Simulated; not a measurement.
# Ba2Pd2P2F2, a composed functional: a self-consistent calculation at fixed positions

Program: an electronic-structure code (development build), plane waves with its own PAW datasets. The cell is a known structure type with other elements put in, at an estimated volume. It was generated, and needn't be a real material.

## Input

Lengths are in Å, energies in eV and positions fractional. Keys for the starting density, mixing and convergence are left out.

```yaml
crystal:
  lattice:
    - [4.203606, 0.0, 0.0]
    - [0.0, 4.203606, 0.0]
    - [0.0, 0.0, 9.564981]
  atoms:
    - { symbol: Ba, position: [0.25, 0.25, 0.33177] }
    - { symbol: Ba, position: [0.75, 0.75, 0.66823] }
    - { symbol: Pd, position: [0.25, 0.75, 0.0] }
    - { symbol: Pd, position: [0.75, 0.25, 0.0] }
    - { symbol: P, position: [0.75, 0.75, 0.1491] }
    - { symbol: P, position: [0.25, 0.25, 0.8509] }
    - { symbol: F, position: [0.25, 0.75, 0.5] }
    - { symbol: F, position: [0.75, 0.25, 0.5] }
kpoints:
  mp_grid: { grid: [4, 4, 2], shift: [0.0, 0.0, 0.5] }
magnetization:
  spin_polarized: false
scf:
  occupations: { method: fermi_dirac }
  lower_state_search: "off"
hamiltonian:
  pseudopotentials: { kind: paw }
  xc: { exchange: { rpbe: 0.29, pbe: 0.71 }, correlation: lyp }
basis:
  ecutwfc: 420
```

## Result

- Free energy: -28983.7690 eV per cell, -3622.9711 eV per atom (its zero depends on the PAW datasets)
- Energy extrapolated to zero smearing: -28983.6666 eV per cell
- Valence electrons: 80
- k-points at the start of the run: 6
- Spin: not polarised

Electrons near each atom are the smooth valence density's integral over a sphere (radii in Å: Ba 1.40, Pd 1.40, P 1.39, F 0.96). The spheres may overlap, only waves up to 11 Å⁻¹ are summed, and the values aren't ionic charges.

| Atom | Electrons |
|---|---|
| Ba 1 | 7.37 |
| Ba 2 | 7.37 |
| Pd 3 | 17.29 |
| Pd 4 | 17.29 |
| P 5 | 4.49 |
| P 6 | 4.49 |
| F 7 | 6.71 |
| F 8 | 6.71 |

Long-wave Fourier components of the smooth valence density, as its integral over the cell times exp(-iG·r), in electrons:

| h k l | d, Å | Re | Im |
|---|---|---|---|
| 0 0 1 | 9.565 | 17.4 | 0.00 |
| 0 0 2 | 4.782 | 34.4 | 0.00 |
| 0 1 1 | 3.848 | -4.27 | 0.00 |
| 0 1 -1 | 3.848 | 4.27 | 0.00 |
| 1 0 1 | 3.848 | -4.27 | 0.00 |
| 1 0 -1 | 3.848 | 4.27 | 0.00 |
| 0 0 3 | 3.188 | 16.5 | 0.00 |
| 0 1 2 | 3.157 | 10.2 | 0.00 |
| 0 1 -2 | 3.157 | -10.2 | 0.00 |
| 1 0 2 | 3.157 | 10.2 | 0.00 |
| 1 0 -2 | 3.157 | -10.2 | 0.00 |
| 1 1 0 | 2.972 | 23.9 | 0.00 |
| 1 -1 0 | 2.972 | -23.9 | 0.00 |
| 1 1 1 | 2.838 | 12.7 | 0.00 |

This state isn't known to be the ground state.
